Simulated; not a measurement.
# Ag2Bi4, a composed functional: a self-consistent calculation at fixed positions

Program: an electronic-structure code (development build), plane waves with its own PAW datasets. The cell is a known structure type with other elements put in, then strained and with its atoms displaced. It was generated, and needn't be a real material.

## Input

Lengths are in Å, energies in eV and positions fractional. Keys for the starting density, mixing and convergence are left out.

```yaml
crystal:
  lattice:
    - [4.446453, 0.004901, -0.004221]
    - [2.213591, -8.718608, -0.001743]
    - [0.004182, 0.000185, -4.42093]
  atoms:
    - { symbol: Ag, position: [0.064093, 0.77717, 0.750498] }
    - { symbol: Ag, position: [0.888219, 0.218887, 0.248734] }
    - { symbol: Bi, position: [0.752925, 0.505295, 0.762529] }
    - { symbol: Bi, position: [0.24613, 0.5274, 0.237195] }
    - { symbol: Bi, position: [0.426462, 0.126599, 0.735167] }
    - { symbol: Bi, position: [0.570768, 0.897878, 0.238674] }
kpoints:
  mp_grid: { grid: [4, 2, 4], shift: [0.5, 0.5, 0.5] }
magnetization:
  spin_polarized: false
scf:
  occupations: { method: fermi_dirac }
  lower_state_search: "off"
hamiltonian:
  pseudopotentials: { kind: paw }
  xc:
    exchange: { pbe: { weight: 1.0, kappa: 0.9, mu: 0.1847 } }
    correlation: lda
basis:
  ecutwfc: 420
```

## Result

- Free energy: -64979.2248 eV per cell, -10829.8708 eV per atom (its zero depends on the PAW datasets)
- Energy extrapolated to zero smearing: -64979.1650 eV per cell
- Valence electrons: 98
- k-points at the start of the run: 16
- Spin: not polarised

Electrons near each atom are the smooth valence density's integral over a sphere (radii in Å: Ag 1.40, Bi 1.40). The spheres may overlap, only waves up to 11 Å⁻¹ are summed, and the values aren't ionic charges.

| Atom | Electrons |
|---|---|
| Ag 1 | 17.97 |
| Ag 2 | 17.93 |
| Bi 3 | 12.86 |
| Bi 4 | 12.86 |
| Bi 5 | 12.83 |
| Bi 6 | 12.83 |

Long-wave Fourier components of the smooth valence density, as its integral over the cell times exp(-iG·r), in electrons:

| h k l | d, Å | Re | Im |
|---|---|---|---|
| 0 1 0 | 8.721 | -0.07 | 1.29 |
| 0 0 1 | 4.421 | 1.66 | -0.02 |
| 0 2 0 | 4.361 | -5.24 | -5.51 |
| 1 0 0 | 4.311 | 7.23 | 3.76 |
| 1 1 0 | 4.306 | 0.91 | 4.63 |
| 0 1 -1 | 3.943 | 13.0 | 2.74 |
| 0 1 1 | 3.943 | -16.2 | -0.34 |
| 1 -1 0 | 3.536 | -18.9 | -2.18 |
| 1 2 0 | 3.528 | -29.0 | -1.06 |
| 0 2 -1 | 3.105 | -3.20 | 3.30 |
| 0 2 1 | 3.104 | 5.81 | -1.22 |
| 1 0 1 | 3.089 | 4.57 | 2.67 |
| 1 1 1 | 3.088 | -6.71 | -4.81 |
| 1 0 -1 | 3.084 | -3.97 | -1.43 |

This state isn't known to be the ground state.
